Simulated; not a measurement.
# Au2S2Gd2, a composed functional: a self-consistent calculation at fixed positions

Program: an electronic-structure code (development build), plane waves with its own PAW datasets. The cell is a known structure type with other elements put in, at an estimated volume. It was generated, and needn't be a real material.

## Input

Lengths are in Å, energies in eV and positions fractional. Keys for the starting density, mixing and convergence are left out.

```yaml
crystal:
  lattice:
    - [3.966168, 0.0, 0.0]
    - [0.0, 3.966168, 0.0]
    - [0.0, 0.0, 7.097098]
  atoms:
    - { symbol: Au, position: [0.25, 0.25, 0.645] }
    - { symbol: Au, position: [0.75, 0.75, 0.355] }
    - { symbol: S, position: [0.75, 0.25, 0.0] }
    - { symbol: S, position: [0.25, 0.75, 0.0] }
    - { symbol: Gd, position: [0.25, 0.25, 0.2295] }
    - { symbol: Gd, position: [0.75, 0.75, 0.7705] }
kpoints:
  mp_grid: { grid: [3, 3, 2], shift: [0, 0, 0] }
magnetization:
  spin_polarized: false
scf:
  occupations: { method: cold, width: 0.0558 }
hamiltonian:
  pseudopotentials: { kind: paw }
  xc:
    exchange: pbe
    correlation: pbe
    exx: { coeff: 0.3, omega: 0.196 }
basis:
  ecutwfc: 420
```

## Result

The hybrid ran on the mesh above. Its free energy and density were then corrected to a 5×5×3 mesh, by adding the change that a PBE run showed between the two meshes.

- Free energy: -46764.1616 eV per cell, -7794.0269 eV per atom (its zero depends on the PAW datasets)
- Valence electrons: 86
- k-points at the start of the run: 6
- Spin: not polarised

Electrons near each atom are the smooth valence density's integral over a sphere (radii in Å: Au 1.40, S 1.32, Gd 1.40). The spheres may overlap, only waves up to 11 Å⁻¹ are summed, and the values aren't ionic charges.

| Atom | Electrons |
|---|---|
| Au 1 | 17.96 |
| Au 2 | 17.96 |
| S 3 | 5.63 |
| S 4 | 5.63 |
| Gd 5 | 16.16 |
| Gd 6 | 16.16 |

Long-wave Fourier components of the smooth valence density, as its integral over the cell times exp(-iG·r), in electrons:

| h k l | d, Å | Re | Im |
|---|---|---|---|
| 0 0 1 | 7.097 | -6.67 | 0.00 |
| 0 0 2 | 3.549 | -22.9 | 0.00 |
| 0 1 1 | 3.462 | -2.59 | 0.00 |
| 0 1 -1 | 3.462 | 2.59 | 0.00 |
| 1 0 1 | 3.462 | -2.59 | 0.00 |
| 1 0 -1 | 3.462 | 2.59 | 0.00 |
| 1 1 0 | 2.804 | -37.3 | 0.00 |
| 1 -1 0 | 2.804 | 37.3 | 0.00 |
| 0 1 2 | 2.645 | -25.0 | 0.00 |
| 0 1 -2 | 2.645 | 25.0 | 0.00 |
| 1 0 2 | 2.645 | -25.0 | 0.00 |
| 1 0 -2 | 2.645 | 25.0 | 0.00 |
| 1 1 1 | 2.608 | 14.3 | 0.00 |
| 1 1 -1 | 2.608 | 14.3 | 0.00 |

This state isn't known to be the ground state.
